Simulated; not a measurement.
# Mg4Ti4O12, PBE +U: a self-consistent calculation at fixed positions

Program: an electronic-structure code (development build), plane waves with its own PAW datasets. The cell matches entry 9003758 of the Crystallography Open Database, at 0.987 times its volume per atom.

## Input

Lengths are in Å, energies in eV and positions fractional. Keys for the starting density, mixing and convergence are left out.

```yaml
crystal:
  lattice:
    - [2.51598408, 1.45259997, 4.61247485]
    - [-2.51598408, 1.45259997, 4.61247485]
    - [0.0, -5.8104198, 9.22494971]
  atoms:
    - { symbol: Mg, position: [0.35563, 0.35563, 0.177815] }
    - { symbol: Mg, position: [0.35563, 0.35563, 0.677815] }
    - { symbol: Mg, position: [0.64437, 0.64437, 0.322185] }
    - { symbol: Mg, position: [0.64437, 0.64437, 0.822185] }
    - { symbol: Ti, position: [0.14496, 0.14496, 0.07248], spin: 1.0 }
    - { symbol: Ti, position: [0.14496, 0.14496, 0.57248], spin: -1.0 }
    - { symbol: Ti, position: [0.85504, 0.85504, 0.42752], spin: 1.0 }
    - { symbol: Ti, position: [0.85504, 0.85504, 0.92752], spin: -1.0 }
    - { symbol: O, position: [0.56231, 0.95231, 0.112305] }
    - { symbol: O, position: [0.56231, 0.95231, 0.612305] }
    - { symbol: O, position: [0.22461, 0.56231, 0.476155] }
    - { symbol: O, position: [0.22461, 0.56231, 0.976155] }
    - { symbol: O, position: [0.95231, 0.22461, 0.281155] }
    - { symbol: O, position: [0.95231, 0.22461, 0.781155] }
    - { symbol: O, position: [0.43769, 0.04769, 0.387695] }
    - { symbol: O, position: [0.43769, 0.04769, 0.887695] }
    - { symbol: O, position: [0.77539, 0.43769, 0.023845] }
    - { symbol: O, position: [0.77539, 0.43769, 0.523845] }
    - { symbol: O, position: [0.04769, 0.77539, 0.218845] }
    - { symbol: O, position: [0.04769, 0.77539, 0.718845] }
kpoints:
  mp_grid: { grid: [4, 4, 2], shift: [0.0, 0.0, 0.0] }
magnetization:
  spin_polarized: true
scf:
  occupations: { method: fermi_dirac, width: 0.138 }
hamiltonian:
  pseudopotentials: { kind: paw }
  xc: pbe
  hubbard:
    projectors: all-electron-ortho-atomic
    sites: [{ species: Ti, l: d, u_eff: 1.15 }]
total_charge: -2
basis:
  ecutwfc: 420
```

## Result

- Free energy: -24504.2871 eV per cell, -1225.2144 eV per atom (its zero depends on the PAW datasets)
- Energy extrapolated to zero smearing: -24504.0855 eV per cell
- Valence electrons: 162
- k-points at the start of the run: 20 (the crystal's symmetry wasn't imposed)
- Spin: collinear
- Total spin moment of the cell: about -1.9 μB

Electrons near each atom are the smooth valence density's integral over a sphere (radii in Å: Mg 1.40, Ti 1.40, O 0.95). The spheres may overlap, only waves up to 11 Å⁻¹ are summed, and the values aren't ionic charges. The spin moments are the program's own, from other spheres that don't overlap.

| Atom | Electrons | Spin moment, μB |
|---|---|---|
| Mg 1 | 9.74 | 0.00 |
| Mg 2 | 9.74 | 0.00 |
| Mg 3 | 9.74 | 0.00 |
| Mg 4 | 9.74 | 0.00 |
| Ti 5 | 12.34 | -0.31 |
| Ti 6 | 12.34 | -0.31 |
| Ti 7 | 12.34 | -0.31 |
| Ti 8 | 12.34 | -0.31 |
| O 9 | 5.84 | 0.00 |
| O 10 | 5.84 | 0.00 |
| O 11 | 5.84 | 0.00 |
| O 12 | 5.84 | 0.00 |
| O 13 | 5.84 | 0.00 |
| O 14 | 5.84 | 0.00 |
| O 15 | 5.84 | 0.00 |
| O 16 | 5.84 | 0.00 |
| O 17 | 5.84 | 0.00 |
| O 18 | 5.84 | 0.00 |
| O 19 | 5.84 | 0.00 |
| O 20 | 5.84 | 0.00 |

Long-wave Fourier components of the smooth valence density, as its integral over the cell times exp(-iG·r), in electrons:

| h k l | d, Å | Re | Im |
|---|---|---|---|
| 1 1 2 | 4.612 | -8.20 | 0.00 |
| 1 0 0 | 4.157 | 6.02 | 0.00 |
| 0 1 0 | 4.157 | 6.02 | 0.00 |
| 0 0 2 | 4.157 | 6.02 | 0.00 |
| 0 1 2 | 3.687 | -22.2 | 0.00 |
| 1 0 2 | 3.687 | -22.2 | 0.00 |
| 1 1 0 | 3.687 | -22.2 | 0.00 |
| 1 1 4 | 2.709 | -42.3 | 0.00 |
| 2 1 2 | 2.709 | -42.3 | 0.00 |
| 1 2 2 | 2.709 | -42.3 | 0.00 |
| 1 -1 0 | 2.516 | 28.3 | 0.00 |
| 1 0 -2 | 2.516 | 28.3 | 0.00 |
| 0 1 -2 | 2.516 | 28.3 | 0.00 |
| 2 1 4 | 2.336 | -1.40 | 0.00 |

This state isn't known to be the ground state.
